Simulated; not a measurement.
# Zn8O8Te, a composed functional: a self-consistent calculation at fixed positions

Program: an electronic-structure code (development build), plane waves with its own PAW datasets. The cell is a crystal's, with a point defect. It was generated, and needn't be a real material.

## Input

Lengths are in Å, energies in eV and positions fractional. Keys for the starting density, mixing and convergence are left out.

```yaml
crystal:
  lattice:
    - [3.347986, -0.201872, -5.386247]
    - [-3.516858, 6.018826, 0.11302]
    - [3.417605, 0.04707, 5.429772]
  atoms:
    - { symbol: Zn, position: [0.16205, 0.329435, 0.160532] }
    - { symbol: Zn, position: [0.162448, 0.835779, 0.158452] }
    - { symbol: Zn, position: [0.666166, 0.336806, 0.666456] }
    - { symbol: Zn, position: [0.66571, 0.83058, 0.669436] }
    - { symbol: Zn, position: [0.082393, 0.166106, 0.585237] }
    - { symbol: Zn, position: [0.080954, 0.664578, 0.581939] }
    - { symbol: Zn, position: [0.57384, 0.163472, 0.079887] }
    - { symbol: Zn, position: [0.579634, 0.661421, 0.078177] }
    - { symbol: O, position: [0.472637, 0.33879, 0.84797] }
    - { symbol: O, position: [0.481295, 0.837709, 0.859579] }
    - { symbol: O, position: [0.975706, 0.328812, 0.361165] }
    - { symbol: O, position: [0.972307, 0.8308, 0.358841] }
    - { symbol: O, position: [0.391669, 0.164767, 0.270738] }
    - { symbol: O, position: [0.392642, 0.671324, 0.272376] }
    - { symbol: O, position: [0.895632, 0.165308, 0.770443] }
    - { symbol: O, position: [0.8957, 0.669395, 0.781937] }
    - { symbol: Te, position: [0.835373, 0.494502, 0.136617] }
kpoints:
  mp_grid: { grid: [4, 3, 4], shift: [0.0, 0.0, 0.5] }
magnetization:
  spin_polarized: false
scf:
  occupations: { method: fermi_dirac }
  lower_state_search: "off"
hamiltonian:
  pseudopotentials: { kind: paw }
  xc: { exchange: r2scan, correlation: pbe }
total_charge: -1
basis:
  ecutwfc: 500
```

## Result

- Free energy: -38126.1178 eV per cell, -2242.7128 eV per atom (its zero depends on the PAW datasets)
- Energy extrapolated to zero smearing: -38126.0503 eV per cell
- Valence electrons: 161
- k-points at the start of the run: 24
- Spin: not polarised

Electrons near each atom are the smooth valence density's integral over a sphere (radii in Å: Zn 1.40, O 0.95, Te 1.40). The spheres may overlap, only waves up to 11 Å⁻¹ are summed, and the values aren't ionic charges.

| Atom | Electrons |
|---|---|
| Zn 1 | 11.45 |
| Zn 2 | 11.62 |
| Zn 3 | 11.56 |
| Zn 4 | 11.38 |
| Zn 5 | 11.52 |
| Zn 6 | 11.71 |
| Zn 7 | 11.84 |
| Zn 8 | 11.85 |
| O 9 | 5.91 |
| O 10 | 5.69 |
| O 11 | 5.79 |
| O 12 | 5.80 |
| O 13 | 5.70 |
| O 14 | 5.69 |
| O 15 | 5.70 |
| O 16 | 5.72 |
| Te 17 | 15.38 |

Long-wave Fourier components of the smooth valence density, as its integral over the cell times exp(-iG·r), in electrons:

| h k l | d, Å | Re | Im |
|---|---|---|---|
| 0 1 0 | 5.932 | -13.5 | -0.43 |
| 1 0 -1 | 5.403 | -4.24 | 11.7 |
| 1 -1 0 | 5.264 | -5.84 | -11.5 |
| 0 1 -1 | 5.218 | -7.63 | -8.91 |
| 0 0 1 | 5.158 | 9.69 | -8.61 |
| 1 0 0 | 5.012 | 6.92 | 10.8 |
| 1 -1 -1 | 4.090 | 4.07 | -12.2 |
| 1 1 -1 | 3.906 | 3.62 | -10.8 |
| 1 -1 1 | 3.380 | -10.5 | -1.28 |
| 1 -2 0 | 3.348 | 5.11 | 8.91 |
| 0 2 -1 | 3.284 | 7.32 | 7.99 |
| 0 1 1 | 3.240 | -6.59 | 7.38 |
| 1 1 0 | 3.156 | -5.38 | -9.47 |
| 1 0 -2 | 3.103 | -6.57 | 3.07 |

This state isn't known to be the ground state.
